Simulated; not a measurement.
# Na2Se4Sb2, a composed functional: a self-consistent calculation at fixed positions

Program: an electronic-structure code (development build), plane waves with its own PAW datasets. The cell is a known structure type with other elements put in, at an estimated volume. It was generated, and needn't be a real material.

## Input

Lengths are in Å, energies in eV and positions fractional. Keys for the starting density, mixing and convergence are left out.

```yaml
crystal:
  lattice:
    - [6.08817, 0.0, 0.0]
    - [-0.007438, 6.085036, 0.0]
    - [-2.841717, -2.847473, 5.896447]
  atoms:
    - { symbol: Na, position: [0.3684, 0.6338, 0.7495] }
    - { symbol: Na, position: [0.6316, 0.3662, 0.2505] }
    - { symbol: Se, position: [0.3091, 0.1319, 0.7399] }
    - { symbol: Se, position: [0.6909, 0.8681, 0.2601] }
    - { symbol: Sb, position: [0.10271, 0.89721, 0.25] }
    - { symbol: Sb, position: [0.89729, 0.10279, 0.75] }
    - { symbol: Se, position: [0.1319, 0.3093, 0.2406] }
    - { symbol: Se, position: [0.8681, 0.6907, 0.7594] }
kpoints:
  mp_grid: { grid: [2, 2, 2], shift: [0, 0, 0] }
magnetization:
  spin_polarized: false
scf:
  occupations: { method: fermi_dirac }
hamiltonian:
  pseudopotentials: { kind: paw }
  xc:
    exchange: pbe
    correlation: pbe
    exx: { coeff: 0.49, omega: 0.181 }
basis:
  ecutwfc: 420
```

## Result

The hybrid ran on the mesh above. Its free energy and density were then corrected to a 4×4×3 mesh, by adding the change that a PBE run showed between the two meshes.

- Free energy: -37853.0184 eV per cell, -4731.6273 eV per atom (its zero depends on the PAW datasets)
- Valence electrons: 112
- k-points at the start of the run: 8
- Spin: not polarised

Electrons near each atom are the smooth valence density's integral over a sphere (radii in Å: Na 1.40, Se 1.40, Sb 1.40). The spheres may overlap, only waves up to 11 Å⁻¹ are summed, and the values aren't ionic charges.

| Atom | Electrons |
|---|---|
| Na 1 | 8.22 |
| Na 2 | 8.22 |
| Se 3 | 15.07 |
| Se 4 | 15.07 |
| Sb 5 | 12.94 |
| Sb 6 | 12.94 |
| Se 7 | 15.07 |
| Se 8 | 15.07 |

Long-wave Fourier components of the smooth valence density, as the integral over the cell of the density times exp(-iG·r), in electrons:

| h k l | d, Å | Re | Im |
|---|---|---|---|
| 0 0 1 | 5.896 | -0.18 | 0.00 |
| 1 0 0 | 5.483 | 17.7 | 0.00 |
| 0 1 0 | 5.480 | 17.8 | 0.00 |
| 1 0 -1 | 5.335 | -0.66 | 0.00 |
| 0 1 -1 | 5.334 | 0.83 | 0.00 |
| 1 -1 0 | 4.306 | 27.8 | 0.00 |
| 1 1 -1 | 4.296 | -0.18 | 0.00 |
| 1 1 0 | 3.553 | -10.9 | 0.00 |
| 1 -1 1 | 3.478 | 9.81 | 0.00 |
| 1 -1 -1 | 3.477 | -9.90 | 0.00 |
| 1 1 -2 | 3.397 | 12.4 | 0.00 |
| 1 0 1 | 3.354 | 4.71 | 0.00 |
| 0 1 1 | 3.352 | -4.81 | 0.00 |
| 0 1 -2 | 3.253 | -8.24 | 0.00 |

This state isn't known to be the ground state.
